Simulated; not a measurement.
# Se2Re3, r2SCAN: a self-consistent calculation at fixed positions

Program: an electronic-structure code (development build), plane waves with its own PAW datasets. The cell is a crystal's, with a point defect. It was generated, and needn't be a real material.

## Input

Lengths are in Å, energies in eV and positions fractional. Keys for the starting density, mixing and convergence are left out.

```yaml
crystal:
  lattice:
    - [-3.167483, 0.01728, 3.121256]
    - [3.225716, -0.03931, 3.179488]
    - [-0.056589, 6.237065, -0.02203]
  atoms:
    - { symbol: Se, position: [0.986488, 0.033399, 0.975548] }
    - { symbol: Se, position: [0.504208, 0.504153, 0.494328] }
    - { symbol: Re, position: [0.995612, 0.502688, 0.234078] }
    - { symbol: Re, position: [0.507302, 0.00846, 0.749929] }
    - { symbol: Re, position: [0.486881, 0.008189, 0.268193] }
kpoints:
  mp_grid: { grid: [4, 4, 3], shift: [0.0, 0.0, 0.0] }
magnetization:
  spin_polarized: false
scf:
  occupations: { method: fermi_dirac, width: 0.0127 }
  lower_state_search: "off"
hamiltonian:
  pseudopotentials: { kind: paw }
  xc: r2scan
basis:
  ecutwfc: 500
```

## Result

- Free energy: -43589.2686 eV per cell, -8717.8537 eV per atom (its zero depends on the PAW datasets)
- Energy extrapolated to zero smearing: -43589.2667 eV per cell
- Valence electrons: 77
- k-points at the start of the run: 26
- Spin: not polarised

Electrons near each atom are the smooth valence density's integral over a sphere (radii in Å: Se 1.40, Re 1.40). The spheres may overlap, only waves up to 11 Å⁻¹ are summed, and the values aren't ionic charges.

| Atom | Electrons |
|---|---|
| Se 1 | 15.06 |
| Se 2 | 15.07 |
| Re 3 | 13.18 |
| Re 4 | 13.26 |
| Re 5 | 13.26 |

Long-wave Fourier components of the smooth valence density, as its integral over the cell times exp(-iG·r), in electrons:

| h k l | d, Å | Re | Im |
|---|---|---|---|
| 0 0 1 | 6.236 | -0.38 | -11.0 |
| 0 1 0 | 4.528 | 11.0 | -3.43 |
| 1 0 0 | 4.446 | -11.1 | 1.37 |
| 0 1 -1 | 3.695 | 21.1 | -14.8 |
| 0 1 1 | 3.634 | 22.1 | 9.25 |
| 1 0 1 | 3.634 | 24.8 | -6.68 |
| 1 0 -1 | 3.607 | 26.9 | 8.25 |
| 1 -1 0 | 3.196 | -4.11 | 1.68 |
| 1 1 0 | 3.150 | -3.57 | -1.50 |
| 0 0 2 | 3.118 | -3.56 | 4.45 |
| 1 -1 1 | 2.865 | -2.20 | 11.8 |
| 1 -1 -1 | 2.824 | 1.32 | -5.49 |
| 1 1 -1 | 2.819 | 0.90 | -9.41 |
| 1 1 1 | 2.804 | -0.95 | 7.95 |

This state isn't known to be the ground state.
